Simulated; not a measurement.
# Lu2I2O2Sn4Cu4La2, PBEsol: a self-consistent calculation at fixed positions

Program: an electronic-structure code (development build), plane waves with its own PAW datasets. The cell is a stack of two films. It was generated, and needn't be a real material.

## Input

Lengths are in Å, energies in eV and positions fractional. Keys for the starting density, mixing and convergence are left out.

```yaml
crystal:
  lattice:
    - [4.232981, 0.003396, 0.011976]
    - [-0.008038, -9.921527, -0.018166]
    - [0.027032, 0.017325, 9.6087]
  atoms:
    - { symbol: Lu, position: [0.871534, 0.585972, 0.258853] }
    - { symbol: Lu, position: [0.390837, 0.823661, 0.08892] }
    - { symbol: I, position: [0.37886, 0.398321, 0.080274] }
    - { symbol: I, position: [0.869113, 0.027776, 0.267687] }
    - { symbol: O, position: [0.846472, 0.710413, 0.09419] }
    - { symbol: O, position: [0.379965, 0.7028, 0.26661] }
    - { symbol: Sn, position: [0.060725, 0.83792, 0.803143] }
    - { symbol: Sn, position: [0.5815, 0.08447, 0.5464] }
    - { symbol: Cu, position: [0.080246, 0.594393, 0.813585] }
    - { symbol: Cu, position: [0.593299, 0.319494, 0.534038] }
    - { symbol: La, position: [0.07833, 0.185535, 0.817621] }
    - { symbol: La, position: [0.599763, 0.713891, 0.538975] }
    - { symbol: Sn, position: [0.08327, 0.445102, 0.55345] }
    - { symbol: Sn, position: [0.581705, 0.454817, 0.819022] }
    - { symbol: Cu, position: [0.098337, 0.947429, 0.541233] }
    - { symbol: Cu, position: [0.582385, 0.954778, 0.803027] }
kpoints:
  mp_grid: { grid: [4, 2, 2], shift: [0.0, 0.0, 0.5] }
magnetization:
  spin_polarized: false
scf:
  occupations: { method: gaussian, width: 0.2674 }
  lower_state_search: "off"
hamiltonian:
  pseudopotentials: { kind: paw }
  xc: pbesol
total_charge: -1
basis:
  ecutwfc: 420
```

## Result

- Free energy: -107681.2753 eV per cell, -6730.0797 eV per atom (its zero depends on the PAW datasets)
- Energy extrapolated to zero smearing: -107681.1208 eV per cell
- Valence electrons: 251
- k-points at the start of the run: 8
- Spin: not polarised

Electrons near each atom are the smooth valence density's integral over a sphere (radii in Å: Lu 1.40, I 1.40, O 0.95, Sn 1.40, Cu 1.40, La 1.40). The spheres may overlap, only waves up to 11 Å⁻¹ are summed, and the values aren't ionic charges.

| Atom | Electrons |
|---|---|
| Lu 1 | 23.01 |
| Lu 2 | 22.90 |
| I 3 | 15.17 |
| I 4 | 15.10 |
| O 5 | 5.66 |
| O 6 | 5.63 |
| Sn 7 | 12.56 |
| Sn 8 | 12.50 |
| Cu 9 | 18.66 |
| Cu 10 | 18.76 |
| La 11 | 8.21 |
| La 12 | 8.21 |
| Sn 13 | 12.42 |
| Sn 14 | 12.45 |
| Cu 15 | 18.63 |
| Cu 16 | 18.76 |

Long-wave Fourier components of the smooth valence density, as its integral over the cell times exp(-iG·r), in electrons:

| h k l | d, Å | Re | Im |
|---|---|---|---|
| 0 1 0 | 9.921 | -3.07 | 34.3 |
| 0 0 1 | 9.608 | -8.01 | 17.7 |
| 0 1 -1 | 6.915 | -25.1 | 19.2 |
| 0 1 1 | 6.890 | 2.16 | 39.5 |
| 0 2 0 | 4.961 | 35.0 | 22.9 |
| 0 0 2 | 4.804 | -12.4 | -17.4 |
| 0 2 -1 | 4.415 | 6.17 | -4.43 |
| 0 2 1 | 4.401 | -34.6 | 20.2 |
| 0 1 -2 | 4.330 | 8.86 | -26.2 |
| 0 1 2 | 4.318 | 6.26 | -32.2 |
| 1 0 0 | 4.233 | -2.24 | 4.70 |
| 1 -1 0 | 3.896 | -21.4 | -19.6 |
| 1 1 0 | 3.891 | 3.21 | 19.4 |
| 1 0 1 | 3.882 | 0.26 | -21.6 |

This state isn't known to be the ground state.
